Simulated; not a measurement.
# Be4, a composed functional: a self-consistent calculation at fixed positions

Program: an electronic-structure code (development build), plane waves with its own PAW datasets. The cell is strained, with displaced atoms. It was generated, and needn't be a real material.

## Input

Lengths are in Å, energies in eV and positions fractional. Keys for the starting density, mixing and convergence are left out.

```yaml
crystal:
  lattice:
    - [3.499925, 2.030294, 0.033368]
    - [-1.128679, 1.96454, -0.015128]
    - [0.037976, -0.005432, 3.481987]
  atoms:
    - { symbol: Be, position: [0.190722, 0.533184, 0.211083] }
    - { symbol: Be, position: [0.681878, 0.049353, 0.239925] }
    - { symbol: Be, position: [0.32086, 0.032513, 0.742678] }
    - { symbol: Be, position: [0.826015, 0.322033, 0.790856] }
kpoints:
  mp_grid: { grid: [5, 8, 5], shift: [0.0, 0.5, 0.0] }
magnetization:
  spin_polarized: false
scf:
  occupations: { method: fermi_dirac, width: 0.1234 }
hamiltonian:
  pseudopotentials: { kind: paw }
  xc:
    exchange: { pbe: { weight: 1.0, kappa: 0.763, mu: 0.2227 } }
    correlation: { lyp: 1.0 }
basis:
  ecutwfc: 420
```

## Result

- Free energy: -368.8105 eV per cell, -92.2026 eV per atom (its zero depends on the PAW datasets)
- Energy extrapolated to zero smearing: -368.8002 eV per cell
- Valence electrons: 8
- k-points at the start of the run: 100
- Spin: not polarised

Electrons near each atom are the smooth valence density's integral over a sphere (radii in Å: Be 1.31). The spheres may overlap, only waves up to 11 Å⁻¹ are summed, and the values aren't ionic charges.

| Atom | Electrons |
|---|---|
| Be 1 | 2.40 |
| Be 2 | 2.45 |
| Be 3 | 2.43 |
| Be 4 | 2.46 |

Long-wave Fourier components of the smooth valence density, as its integral over the cell times exp(-iG·r), in electrons:

| h k l | d, Å | Re | Im |
|---|---|---|---|
| 1 0 0 | 4.046 | -0.04 | -0.03 |
| 0 0 1 | 3.481 | 0.52 | 0.01 |
| 1 0 1 | 2.661 | 0.15 | 0.09 |
| 1 0 -1 | 2.617 | 0.07 | 0.03 |
| 0 1 0 | 2.265 | 0.15 | -0.38 |
| 2 0 0 | 2.023 | -0.35 | -0.01 |
| 1 1 0 | 1.980 | -0.06 | 0.05 |
| 1 -1 0 | 1.973 | -0.24 | 0.07 |
| 0 1 -1 | 1.911 | -0.04 | -0.08 |
| 2 0 1 | 1.762 | 0.10 | 0.00 |
| 0 0 2 | 1.741 | 0.23 | 0.00 |
| 2 0 -1 | 1.736 | -0.20 | 0.00 |
| 1 -1 1 | 1.732 | -0.15 | 0.01 |
| 1 1 -1 | 1.724 | 0.20 | 0.02 |

This state isn't known to be the ground state.
